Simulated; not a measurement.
# Te2S4SnW, a composed functional: a self-consistent calculation at fixed positions

Program: an electronic-structure code (development build), plane waves with its own PAW datasets. The cell is a known structure type with other elements put in, at an estimated volume. It was generated, and needn't be a real material.

## Input

Lengths are in Å, energies in eV and positions fractional. Keys for the starting density, mixing and convergence are left out.

```yaml
crystal:
  lattice:
    - [5.97938, 0.0, 0.0]
    - [0.0, 5.97938, 0.0]
    - [0.0, 0.0, 5.97938]
  atoms:
    - { symbol: Te, position: [0.0, 0.5, 0.5003] }
    - { symbol: Te, position: [0.5, 0.0, 0.4997] }
    - { symbol: S, position: [0.2552, 0.2551, 0.2554] }
    - { symbol: S, position: [0.2551, 0.7448, 0.7446] }
    - { symbol: S, position: [0.7448, 0.7449, 0.2554] }
    - { symbol: S, position: [0.7449, 0.2552, 0.7446] }
    - { symbol: Sn, position: [0.0, 0.0, 0.0] }
    - { symbol: W, position: [0.5, 0.5, 0.0] }
kpoints:
  mp_grid: { grid: [2, 2, 2], shift: [0, 0, 0] }
magnetization:
  spin_polarized: false
scf:
  occupations: { method: fermi_dirac }
hamiltonian:
  pseudopotentials: { kind: paw }
  xc: { exchange: pbesol, correlation: pbesol, exx: { coeff: 0.208 } }
basis:
  ecutwfc: 420
```

## Result

The hybrid ran on the mesh above. Its free energy and density were then corrected to a 3×3×3 mesh, by adding the change that a PBEsol run showed between the two meshes.

- Free energy: -33651.4030 eV per cell, -4206.4254 eV per atom (its zero depends on the PAW datasets)
- Valence electrons: 84
- k-points at the start of the run: 6
- Spin: not polarised

Electrons near each atom are the smooth valence density's integral over a sphere (radii in Å: Te 1.40, S 1.32, Sn 1.40, W 1.40). The spheres may overlap, only waves up to 11 Å⁻¹ are summed, and the values aren't ionic charges.

| Atom | Electrons |
|---|---|
| Te 1 | 14.06 |
| Te 2 | 14.06 |
| S 3 | 5.33 |
| S 4 | 5.33 |
| S 5 | 5.33 |
| S 6 | 5.33 |
| Sn 7 | 12.11 |
| W 8 | 12.01 |

Long-wave Fourier components of the smooth valence density, as its integral over the cell times exp(-iG·r), in electrons:

| h k l | d, Å | Re | Im |
|---|---|---|---|
| 0 0 1 | 5.979 | -4.37 | 0.00 |
| 0 1 0 | 5.979 | -0.51 | 0.00 |
| 1 0 0 | 5.979 | -0.51 | 0.00 |
| 0 1 1 | 4.228 | 0.45 | -0.05 |
| 0 1 -1 | 4.228 | 0.45 | 0.05 |
| 1 0 1 | 4.228 | 0.45 | 0.05 |
| 1 0 -1 | 4.228 | 0.45 | -0.05 |
| 1 1 0 | 4.228 | -3.65 | 0.00 |
| 1 -1 0 | 4.228 | -3.65 | 0.00 |
| 1 1 1 | 3.452 | 38.1 | 12.7 |
| 1 1 -1 | 3.452 | 38.1 | -12.7 |
| 1 -1 1 | 3.452 | 38.1 | -12.7 |
| 1 -1 -1 | 3.452 | 38.1 | 12.7 |
| 0 0 2 | 2.990 | 23.7 | 0.00 |

This state isn't known to be the ground state.
